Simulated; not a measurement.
# Ti2Gd2Si2, PBE: a self-consistent calculation at fixed positions

Program: an electronic-structure code (development build), plane waves with its own PAW datasets. The cell is strained, with displaced atoms. It was generated, and needn't be a real material.

## Input

Lengths are in Å, energies in eV and positions fractional. Keys for the starting density, mixing and convergence are left out.

```yaml
crystal:
  lattice:
    - [3.976373, 0.027573, -0.011706]
    - [0.027573, 4.04767, -0.051524]
    - [-0.022105, -0.097292, 7.550959]
  atoms:
    - { symbol: Ti, position: [0.719851, 0.283467, 0.996529] }
    - { symbol: Ti, position: [0.240094, 0.72654, 0.000734] }
    - { symbol: Gd, position: [0.272678, 0.251277, 0.65478] }
    - { symbol: Gd, position: [0.732986, 0.738115, 0.394677] }
    - { symbol: Si, position: [0.262054, 0.289957, 0.237089] }
    - { symbol: Si, position: [0.710192, 0.741013, 0.753069] }
kpoints:
  mp_grid: { grid: [5, 5, 3], shift: [0.0, 0.0, 0.0] }
magnetization:
  spin_polarized: false
scf:
  occupations: { method: fermi_dirac }
  lower_state_search: "off"
hamiltonian:
  pseudopotentials: { kind: paw }
  xc: pbe
basis:
  ecutwfc: 420
```

## Result

- Free energy: -24924.1541 eV per cell, -4154.0257 eV per atom (its zero depends on the PAW datasets)
- Energy extrapolated to zero smearing: -24923.3341 eV per cell
- Valence electrons: 68
- k-points at the start of the run: 38
- Spin: not polarised

Electrons near each atom are the smooth valence density's integral over a sphere (radii in Å: Ti 1.40, Gd 1.40, Si 1.40). The spheres may overlap, only waves up to 11 Å⁻¹ are summed, and the values aren't ionic charges.

| Atom | Electrons |
|---|---|
| Ti 1 | 10.95 |
| Ti 2 | 10.95 |
| Gd 3 | 16.00 |
| Gd 4 | 15.94 |
| Si 5 | 3.44 |
| Si 6 | 3.59 |

Long-wave Fourier components of the smooth valence density, as its integral over the cell times exp(-iG·r), in electrons:

| h k l | d, Å | Re | Im |
|---|---|---|---|
| 0 0 1 | 7.549 | 0.29 | 3.65 |
| 0 1 0 | 4.046 | -5.00 | 0.14 |
| 1 0 0 | 3.976 | -5.08 | -0.14 |
| 0 0 2 | 3.775 | 11.8 | 0.50 |
| 0 1 -1 | 3.605 | -16.5 | -3.53 |
| 0 1 1 | 3.529 | 11.9 | -1.94 |
| 1 0 -1 | 3.526 | -12.7 | -2.01 |
| 1 0 1 | 3.510 | 14.5 | -3.92 |
| 1 1 0 | 2.856 | -7.90 | 1.03 |
| 1 -1 0 | 2.817 | 8.44 | -2.73 |
| 0 1 -2 | 2.796 | 16.1 | 6.73 |
| 1 0 -2 | 2.745 | 18.4 | 5.51 |
| 1 0 2 | 2.730 | -19.0 | 5.98 |
| 0 1 2 | 2.726 | -20.3 | 5.26 |

This state isn't known to be the ground state.
